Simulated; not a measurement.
# Hg2Cr4O8As, PBE: a self-consistent calculation at fixed positions

Program: an electronic-structure code (development build), plane waves with its own PAW datasets. The cell is a crystal's, with a point defect. It was generated, and needn't be a real material.

## Input

Lengths are in Å, energies in eV and positions fractional. Keys for the starting density, mixing and convergence are left out.

```yaml
crystal:
  lattice:
    - [-0.146335, 4.307893, 4.397745]
    - [4.296978, -0.062587, 4.313997]
    - [4.410311, 4.337478, -0.17592]
  atoms:
    - { symbol: Hg, position: [0.375599, 0.375617, 0.377585] }
    - { symbol: Hg, position: [0.624252, 0.625399, 0.622427] }
    - { symbol: Cr, position: [0.000486, 0.995636, 0.002156] }
    - { symbol: Cr, position: [0.504873, 0.997696, 0.002898] }
    - { symbol: Cr, position: [0.997684, 0.998197, 0.501979] }
    - { symbol: Cr, position: [0.00279, 0.499202, 0.001924] }
    - { symbol: O, position: [0.230571, 0.233564, 0.224329] }
    - { symbol: O, position: [0.191283, 0.76679, 0.768472] }
    - { symbol: O, position: [0.227486, 0.235181, 0.811918] }
    - { symbol: O, position: [0.76876, 0.192074, 0.771891] }
    - { symbol: O, position: [0.815176, 0.217211, 0.227923] }
    - { symbol: O, position: [0.77366, 0.764843, 0.768498] }
    - { symbol: O, position: [0.229079, 0.808113, 0.231249] }
    - { symbol: O, position: [0.774857, 0.764813, 0.186585] }
    - { symbol: As, position: [0.43252, 0.008751, 0.370493] }
kpoints:
  mp_grid: { grid: [4, 4, 4], shift: [0.5, 0.0, 0.0] }
magnetization:
  spin_polarized: false
scf:
  occupations: { method: fermi_dirac }
  lower_state_search: "off"
hamiltonian:
  pseudopotentials: { kind: paw }
  xc: pbe
total_charge: 1
basis:
  ecutwfc: 420
```

## Result

- Free energy: -50533.3926 eV per cell, -3368.8928 eV per atom (its zero depends on the PAW datasets)
- Energy extrapolated to zero smearing: -50533.0002 eV per cell
- Valence electrons: 158
- k-points at the start of the run: 32
- Spin: not polarised

Electrons near each atom are the smooth valence density's integral over a sphere (radii in Å: Hg 1.40, Cr 1.40, O 0.95, As 1.40). The spheres may overlap, only waves up to 11 Å⁻¹ are summed, and the values aren't ionic charges.

| Atom | Electrons |
|---|---|
| Hg 1 | 18.97 |
| Hg 2 | 18.88 |
| Cr 3 | 13.80 |
| Cr 4 | 14.07 |
| Cr 5 | 13.79 |
| Cr 6 | 13.79 |
| O 7 | 6.06 |
| O 8 | 5.66 |
| O 9 | 5.63 |
| O 10 | 5.64 |
| O 11 | 5.64 |
| O 12 | 5.64 |
| O 13 | 5.65 |
| O 14 | 5.72 |
| As 15 | 16.67 |

Long-wave Fourier components of the smooth valence density, as its integral over the cell times exp(-iG·r), in electrons:

| h k l | d, Å | Re | Im |
|---|---|---|---|
| 0 0 1 | 5.209 | -0.66 | -9.53 |
| 1 0 0 | 5.163 | -3.16 | -5.03 |
| 0 1 0 | 5.038 | 20.4 | 0.08 |
| 1 1 1 | 4.942 | -3.78 | 12.1 |
| 1 1 0 | 4.437 | -11.2 | -2.96 |
| 0 1 1 | 4.421 | -8.28 | -9.13 |
| 1 0 1 | 4.353 | 4.72 | 11.3 |
| 1 0 -1 | 3.228 | 38.5 | -3.93 |
| 0 1 -1 | 3.141 | 21.3 | 8.27 |
| 1 -1 0 | 3.115 | 18.8 | -4.02 |
| 1 1 2 | 3.089 | -23.7 | -8.48 |
| 2 1 1 | 3.075 | -27.2 | -10.4 |
| 1 2 1 | 3.044 | -23.0 | 8.68 |
| 1 1 -1 | 2.728 | -23.2 | -3.83 |

This state isn't known to be the ground state.
